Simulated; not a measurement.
# Rh2LuSb2, BLYP: a self-consistent calculation at fixed positions

Program: an electronic-structure code (development build), plane waves with its own PAW datasets. The cell is a known structure type with other elements put in, at an estimated volume. It was generated, and needn't be a real material.

## Input

Lengths are in Å, energies in eV and positions fractional. Keys for the starting density, mixing and convergence are left out.

```yaml
crystal:
  lattice:
    - [0.0, 4.33245384, 0.0]
    - [4.33245384, 0.0, 0.0]
    - [2.16622692, 2.16622692, -5.2337422]
  atoms:
    - { symbol: Rh, position: [0.75, 0.25, 0.5] }
    - { symbol: Rh, position: [0.25, 0.75, 0.5] }
    - { symbol: Lu, position: [0.0, 0.0, 0.0] }
    - { symbol: Sb, position: [0.375, 0.375, 0.25] }
    - { symbol: Sb, position: [0.625, 0.625, 0.75] }
kpoints:
  mp_grid: { grid: [5, 5, 4], shift: [0.5, 0.5, 0.0] }
magnetization:
  spin_polarized: false
scf:
  occupations: { method: fermi_dirac }
  lower_state_search: "off"
hamiltonian:
  pseudopotentials: { kind: paw }
  xc: blyp
basis:
  ecutwfc: 420
```

## Result

- Free energy: -40593.8851 eV per cell, -8118.7770 eV per atom (its zero depends on the PAW datasets)
- Energy extrapolated to zero smearing: -40593.8230 eV per cell
- Valence electrons: 89
- k-points at the start of the run: 33
- Spin: not polarised

Electrons near each atom are the smooth valence density's integral over a sphere (radii in Å: Rh 1.40, Lu 1.40, Sb 1.40). The spheres may overlap, only waves up to 11 Å⁻¹ are summed, and the values aren't ionic charges.

| Atom | Electrons |
|---|---|
| Rh 1 | 16.59 |
| Rh 2 | 16.59 |
| Lu 3 | 22.77 |
| Sb 4 | 13.59 |
| Sb 5 | 13.59 |

Long-wave Fourier components of the smooth valence density, as its integral over the cell times exp(-iG·r), in electrons:

| h k l | d, Å | Re | Im |
|---|---|---|---|
| 0 0 1 | 5.234 | -7.51 | 0.00 |
| 0 1 0 | 4.003 | 4.35 | 0.00 |
| 0 1 1 | 4.003 | 4.35 | 0.00 |
| 1 0 0 | 4.003 | 4.35 | 0.00 |
| 1 0 1 | 4.003 | 4.35 | 0.00 |
| 1 1 1 | 3.063 | 13.4 | 0.00 |
| 1 -1 0 | 3.063 | 13.4 | 0.00 |
| 0 1 2 | 2.717 | 27.6 | 0.00 |
| 0 1 -1 | 2.717 | 27.6 | 0.00 |
| 1 0 2 | 2.717 | 27.6 | 0.00 |
| 1 0 -1 | 2.717 | 27.6 | 0.00 |
| 1 1 0 | 2.644 | 35.0 | 0.00 |
| 1 1 2 | 2.644 | 35.0 | 0.00 |
| 1 -1 1 | 2.644 | 35.0 | 0.00 |

This state isn't known to be the ground state.
